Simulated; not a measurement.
# Be5Si2, r2SCAN: a self-consistent calculation at fixed positions

Program: an electronic-structure code (development build), plane waves with its own PAW datasets. The cell is a known structure type with other elements put in, then strained and with its atoms displaced. It was generated, and needn't be a real material.

## Input

Lengths are in Å, energies in eV and positions fractional. Keys for the starting density, mixing and convergence are left out.

```yaml
crystal:
  lattice:
    - [-0.047278, -0.060423, 3.713172]
    - [3.246084, -0.010948, -0.041327]
    - [1.62172, 7.127011, -1.997673]
  atoms:
    - { symbol: Be, position: [0.40925, 0.089244, 0.856241] }
    - { symbol: Be, position: [0.565179, 0.91363, 0.143841] }
    - { symbol: Be, position: [0.206428, 0.793452, 0.376062] }
    - { symbol: Be, position: [0.817725, 0.19992, 0.63099] }
    - { symbol: Be, position: [0.00205, 0.50934, 0.005587] }
    - { symbol: Si, position: [0.317943, 0.640588, 0.706164] }
    - { symbol: Si, position: [0.656884, 0.395466, 0.287782] }
kpoints:
  mp_grid: { grid: [5, 6, 3], shift: [0.0, 0.5, 0.0] }
magnetization:
  spin_polarized: false
scf:
  occupations: { method: methfessel_paxton, width: 0.0188 }
  lower_state_search: "off"
hamiltonian:
  pseudopotentials: { kind: paw }
  xc: r2scan
basis:
  ecutwfc: 500
```

## Result

- Free energy: -1738.5160 eV per cell, -248.3594 eV per atom (its zero depends on the PAW datasets)
- Energy extrapolated to zero smearing: -1738.5160 eV per cell
- Valence electrons: 18
- k-points at the start of the run: 45
- Spin: not polarised

Electrons near each atom are the smooth valence density's integral over a sphere (radii in Å: Be 1.31, Si 1.40). The spheres may overlap, only waves up to 11 Å⁻¹ are summed, and the values aren't ionic charges.

| Atom | Electrons |
|---|---|
| Be 1 | 2.59 |
| Be 2 | 2.67 |
| Be 3 | 1.70 |
| Be 4 | 1.71 |
| Be 5 | 1.33 |
| Si 6 | 3.75 |
| Si 7 | 3.77 |

Long-wave Fourier components of the smooth valence density, as its integral over the cell times exp(-iG·r), in electrons:

| h k l | d, Å | Re | Im |
|---|---|---|---|
| 0 0 1 | 7.099 | -0.24 | -0.04 |
| 1 0 -1 | 3.620 | -2.85 | -0.35 |
| 1 0 0 | 3.561 | -2.03 | -0.34 |
| 0 0 2 | 3.550 | -2.62 | -0.18 |
| 0 1 0 | 3.169 | -0.78 | 0.28 |
| 0 1 1 | 3.159 | 0.31 | 0.17 |
| 1 0 -2 | 2.969 | 1.07 | 0.11 |
| 1 0 1 | 2.874 | 1.32 | 0.27 |
| 0 1 -1 | 2.686 | 0.34 | -0.21 |
| 0 1 2 | 2.667 | 0.78 | -0.06 |
| 1 -1 -1 | 2.474 | 0.65 | 0.07 |
| 1 1 0 | 2.412 | 0.52 | -0.12 |
| 0 0 3 | 2.366 | 0.20 | -0.01 |
| 1 -1 -2 | 2.349 | -0.89 | -0.07 |

This state isn't known to be the ground state.
